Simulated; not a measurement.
# Ir3Ti, LDA: a self-consistent calculation at fixed positions

Program: an electronic-structure code (development build), plane waves with its own PAW datasets. The cell is a known structure type with other elements put in, at an estimated volume. It was generated, and needn't be a real material.

## Input

Lengths are in Å, energies in eV and positions fractional. Keys for the starting density, mixing and convergence are left out.

```yaml
crystal:
  lattice:
    - [3.83411, 0.0, 0.0]
    - [0.0, 3.83411, 0.0]
    - [0.0, 0.0, 3.83411]
  atoms:
    - { symbol: Ir, position: [0.0, 0.5, 0.5] }
    - { symbol: Ir, position: [0.5, 0.0, 0.5] }
    - { symbol: Ir, position: [0.5, 0.5, 0.0] }
    - { symbol: Ti, position: [0.0, 0.0, 0.0] }
kpoints:
  mp_grid: { grid: [5, 5, 5], shift: [0.5, 0.5, 0.5] }
magnetization:
  spin_polarized: false
scf:
  occupations: { method: fermi_dirac }
  lower_state_search: "off"
hamiltonian:
  pseudopotentials: { kind: paw }
  xc: lda
basis:
  ecutwfc: 420
```

## Result

- Free energy: -37443.4444 eV per cell, -9360.8611 eV per atom (its zero depends on the PAW datasets)
- Energy extrapolated to zero smearing: -37443.3817 eV per cell
- Valence electrons: 63
- k-points at the start of the run: 10
- Spin: not polarised

Electrons near each atom are the smooth valence density's integral over a sphere (radii in Å: Ir 1.40, Ti 1.40). The spheres may overlap, only waves up to 11 Å⁻¹ are summed, and the values aren't ionic charges.

| Atom | Electrons |
|---|---|
| Ir 1 | 16.24 |
| Ir 2 | 16.24 |
| Ir 3 | 16.24 |
| Ti 4 | 11.35 |

Long-wave Fourier components of the smooth valence density, as its integral over the cell times exp(-iG·r), in electrons:

| h k l | d, Å | Re | Im |
|---|---|---|---|
| 0 0 1 | 3.834 | -3.43 | 0.00 |
| 0 1 0 | 3.834 | -3.43 | 0.00 |
| 1 0 0 | 3.834 | -3.43 | 0.00 |
| 0 1 1 | 2.711 | -2.23 | 0.00 |
| 0 1 -1 | 2.711 | -2.23 | 0.00 |
| 1 0 1 | 2.711 | -2.23 | 0.00 |
| 1 0 -1 | 2.711 | -2.23 | 0.00 |
| 1 1 0 | 2.711 | -2.23 | 0.00 |
| 1 -1 0 | 2.711 | -2.23 | 0.00 |
| 1 1 1 | 2.214 | 25.5 | 0.00 |
| 1 1 -1 | 2.214 | 25.5 | 0.00 |
| 1 -1 1 | 2.214 | 25.5 | 0.00 |
| 1 -1 -1 | 2.214 | 25.5 | 0.00 |
| 0 0 2 | 1.917 | 20.1 | 0.00 |

This state isn't known to be the ground state.
